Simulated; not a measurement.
# Li3YbMn2, PBE: a self-consistent calculation at fixed positions

Program: an electronic-structure code (development build), plane waves with its own PAW datasets. The cell is a known structure type with other elements put in, then strained and with its atoms displaced. It was generated, and needn't be a real material.

## Input

Lengths are in Å, energies in eV and positions fractional. Keys for the starting density, mixing and convergence are left out.

```yaml
crystal:
  lattice:
    - [2.048683, 3.54269, 0.000538]
    - [-2.043648, 3.539783, 0.0026]
    - [-0.003285, 0.002886, 6.522313]
  atoms:
    - { symbol: Li, position: [0.332445, 0.291657, 0.636714] }
    - { symbol: Li, position: [0.6554, 0.606124, 0.366721] }
    - { symbol: Li, position: [0.022325, 0.014458, 0.495022] }
    - { symbol: Yb, position: [0.006674, 0.016402, 0.021739] }
    - { symbol: Mn, position: [0.30878, 0.363581, 0.263756] }
    - { symbol: Mn, position: [0.703475, 0.71962, 0.773551] }
kpoints:
  mp_grid: { grid: [5, 5, 3], shift: [0.0, 0.0, 0.0] }
magnetization:
  spin_polarized: false
scf:
  occupations: { method: fermi_dirac }
  lower_state_search: "off"
hamiltonian:
  pseudopotentials: { kind: paw }
  xc: pbe
basis:
  ecutwfc: 420
```

## Result

- Free energy: -22200.4263 eV per cell, -3700.0711 eV per atom (its zero depends on the PAW datasets)
- Energy extrapolated to zero smearing: -22200.1774 eV per cell
- Valence electrons: 63
- k-points at the start of the run: 38
- Spin: not polarised

Electrons near each atom are the smooth valence density's integral over a sphere (radii in Å: Li 1.40, Yb 1.40, Mn 1.40). The spheres may overlap, only waves up to 11 Å⁻¹ are summed, and the values aren't ionic charges.

| Atom | Electrons |
|---|---|
| Li 1 | 3.17 |
| Li 2 | 3.21 |
| Li 3 | 2.95 |
| Yb 4 | 22.15 |
| Mn 5 | 14.32 |
| Mn 6 | 14.22 |

Long-wave Fourier components of the smooth valence density, as its integral over the cell times exp(-iG·r), in electrons:

| h k l | d, Å | Re | Im |
|---|---|---|---|
| 0 0 1 | 6.522 | 16.3 | -3.12 |
| 1 0 0 | 3.546 | 10.4 | -0.85 |
| 1 1 0 | 3.541 | 2.68 | 1.12 |
| 0 1 0 | 3.541 | 8.11 | -0.18 |
| 0 0 2 | 3.261 | -3.19 | 0.59 |
| 1 0 -1 | 3.116 | 33.5 | 3.43 |
| 1 0 1 | 3.115 | -1.69 | 0.49 |
| 0 1 1 | 3.114 | -0.03 | 4.49 |
| 1 1 1 | 3.113 | 26.0 | -10.7 |
| 1 1 -1 | 3.111 | 3.17 | 4.49 |
| 0 1 -1 | 3.110 | 32.5 | -2.27 |
| 1 0 -2 | 2.401 | 24.9 | 4.39 |
| 0 1 2 | 2.401 | 18.3 | -9.12 |
| 1 1 2 | 2.400 | 28.7 | -11.7 |

This state isn't known to be the ground state.
